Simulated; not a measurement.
# F10Hf2, PBE: a self-consistent calculation at fixed positions

Program: an electronic-structure code (development build), plane waves with its own PAW datasets. The cell is a known structure type with other elements put in, at an estimated volume. It was generated, and needn't be a real material.

## Input

Lengths are in Å, energies in eV and positions fractional. Keys for the starting density, mixing and convergence are left out.

```yaml
crystal:
  lattice:
    - [2.929999, 0.0, 0.0]
    - [1.465, -5.342016, 0.0]
    - [0.0, 0.0, -10.122258]
  atoms:
    - { symbol: F, position: [0.6635, 0.673, 0.75] }
    - { symbol: F, position: [0.3365, 0.327, 0.25] }
    - { symbol: F, position: [0.2099, 0.5802, 0.5647] }
    - { symbol: F, position: [0.7901, 0.4198, 0.0647] }
    - { symbol: F, position: [0.7901, 0.4198, 0.4353] }
    - { symbol: F, position: [0.2099, 0.5802, 0.9353] }
    - { symbol: Hf, position: [0.3143, 0.3714, 0.75] }
    - { symbol: Hf, position: [0.6857, 0.6286, 0.25] }
    - { symbol: F, position: [0.9299, 0.1402, 0.8506] }
    - { symbol: F, position: [0.0701, 0.8598, 0.3506] }
    - { symbol: F, position: [0.0701, 0.8598, 0.1494] }
    - { symbol: F, position: [0.9299, 0.1402, 0.6494] }
kpoints:
  mp_grid: { grid: [6, 4, 2], shift: [0.5, 0.0, 0.0] }
magnetization:
  spin_polarized: false
scf:
  occupations: { method: gaussian, width: 0.0426 }
  lower_state_search: "off"
hamiltonian:
  pseudopotentials: { kind: paw }
  xc: pbe
basis:
  ecutwfc: 420
```

## Result

- Free energy: -39528.9038 eV per cell, -3294.0753 eV per atom (its zero depends on the PAW datasets)
- Energy extrapolated to zero smearing: -39528.8968 eV per cell
- Valence electrons: 122
- k-points at the start of the run: 24
- Spin: not polarised

Electrons near each atom are the smooth valence density's integral over a sphere (radii in Å: F 0.96, Hf 1.40). The spheres may overlap, only waves up to 11 Å⁻¹ are summed, and the values aren't ionic charges.

| Atom | Electrons |
|---|---|
| F 1 | 6.66 |
| F 2 | 6.66 |
| F 3 | 6.54 |
| F 4 | 6.54 |
| F 5 | 6.54 |
| F 6 | 6.54 |
| Hf 7 | 24.00 |
| Hf 8 | 24.00 |
| F 9 | 6.71 |
| F 10 | 6.71 |
| F 11 | 6.71 |
| F 12 | 6.71 |

Long-wave Fourier components of the smooth valence density, as its integral over the cell times exp(-iG·r), in electrons:

| h k l | d, Å | Re | Im |
|---|---|---|---|
| 0 1 0 | 5.342 | -42.5 | 0.00 |
| 0 0 2 | 5.061 | -46.3 | 0.00 |
| 0 1 1 | 4.724 | 30.4 | 0.00 |
| 0 1 -1 | 4.724 | -30.4 | 0.00 |
| 0 1 2 | 3.674 | 13.5 | 0.00 |
| 0 1 -2 | 3.674 | 13.5 | 0.00 |
| 0 1 3 | 2.853 | -19.2 | 0.00 |
| 0 1 -3 | 2.853 | 19.2 | 0.00 |
| 1 0 0 | 2.826 | 5.95 | 0.00 |
| 1 1 0 | 2.826 | 5.95 | 0.00 |
| 1 0 1 | 2.722 | 21.6 | 0.00 |
| 1 0 -1 | 2.722 | -21.6 | 0.00 |
| 1 1 1 | 2.722 | -21.6 | 0.00 |
| 1 1 -1 | 2.722 | 21.6 | 0.00 |

This state isn't known to be the ground state.
